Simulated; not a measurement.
# NiF3Tl, PBE: a self-consistent calculation at fixed positions

Program: an electronic-structure code (development build), plane waves with its own PAW datasets. The cell is a known structure type with other elements put in, at an estimated volume. It was generated, and needn't be a real material.

## Input

Lengths are in Å, energies in eV and positions fractional. Keys for the starting density, mixing and convergence are left out.

```yaml
crystal:
  lattice:
    - [4.07844587, 0.0, 0.0]
    - [0.0, 4.07844587, 0.0]
    - [0.0, 0.0, 4.07844587]
  atoms:
    - { symbol: Ni, position: [0.0, 0.0, 0.0], spin: 2.0 }
    - { symbol: F, position: [0.5, 0.0, 0.0] }
    - { symbol: F, position: [0.0, 0.5, 0.0] }
    - { symbol: F, position: [0.0, 0.0, 0.5] }
    - { symbol: Tl, position: [0.5, 0.5, 0.5] }
kpoints:
  mp_grid: { grid: [5, 5, 5], shift: [0.5, 0.5, 0.5] }
magnetization:
  spin_polarized: true
scf:
  occupations: { method: fermi_dirac }
hamiltonian:
  pseudopotentials: { kind: paw }
  xc: pbe
basis:
  ecutwfc: 420
```

## Result

- Free energy: -19709.0980 eV per cell, -3941.8196 eV per atom (its zero depends on the PAW datasets)
- Energy extrapolated to zero smearing: -19709.0954 eV per cell
- Valence electrons: 52
- k-points at the start of the run: 10
- Spin: collinear
- Total spin moment of the cell: about 2.0 μB

Electrons near each atom are the smooth valence density's integral over a sphere (radii in Å: Ni 1.38, F 0.96, Tl 1.40). The spheres may overlap, only waves up to 11 Å⁻¹ are summed, and the values aren't ionic charges. The spin moments are the program's own, from other spheres that don't overlap.

| Atom | Electrons | Spin moment, μB |
|---|---|---|
| Ni 1 | 17.42 | 1.69 |
| F 2 | 6.70 | 0.08 |
| F 3 | 6.70 | 0.08 |
| F 4 | 6.70 | 0.08 |
| Tl 5 | 11.17 | 0.00 |

Long-wave Fourier components of the smooth valence density, as its integral over the cell times exp(-iG·r), in electrons:

| h k l | d, Å | Re | Im |
|---|---|---|---|
| 0 0 1 | 4.078 | 12.2 | 0.00 |
| 0 1 0 | 4.078 | 12.2 | 0.00 |
| 1 0 0 | 4.078 | 12.2 | 0.00 |
| 0 1 1 | 2.884 | 14.4 | 0.00 |
| 0 1 -1 | 2.884 | 14.4 | 0.00 |
| 1 0 1 | 2.884 | 14.4 | 0.00 |
| 1 0 -1 | 2.884 | 14.4 | 0.00 |
| 1 1 0 | 2.884 | 14.4 | 0.00 |
| 1 -1 0 | 2.884 | 14.4 | 0.00 |
| 1 1 1 | 2.355 | -7.30 | 0.00 |
| 1 1 -1 | 2.355 | -7.30 | 0.00 |
| 1 -1 1 | 2.355 | -7.30 | 0.00 |
| 1 -1 -1 | 2.355 | -7.30 | 0.00 |
| 0 0 2 | 2.039 | 26.8 | 0.00 |

This state isn't known to be the ground state.
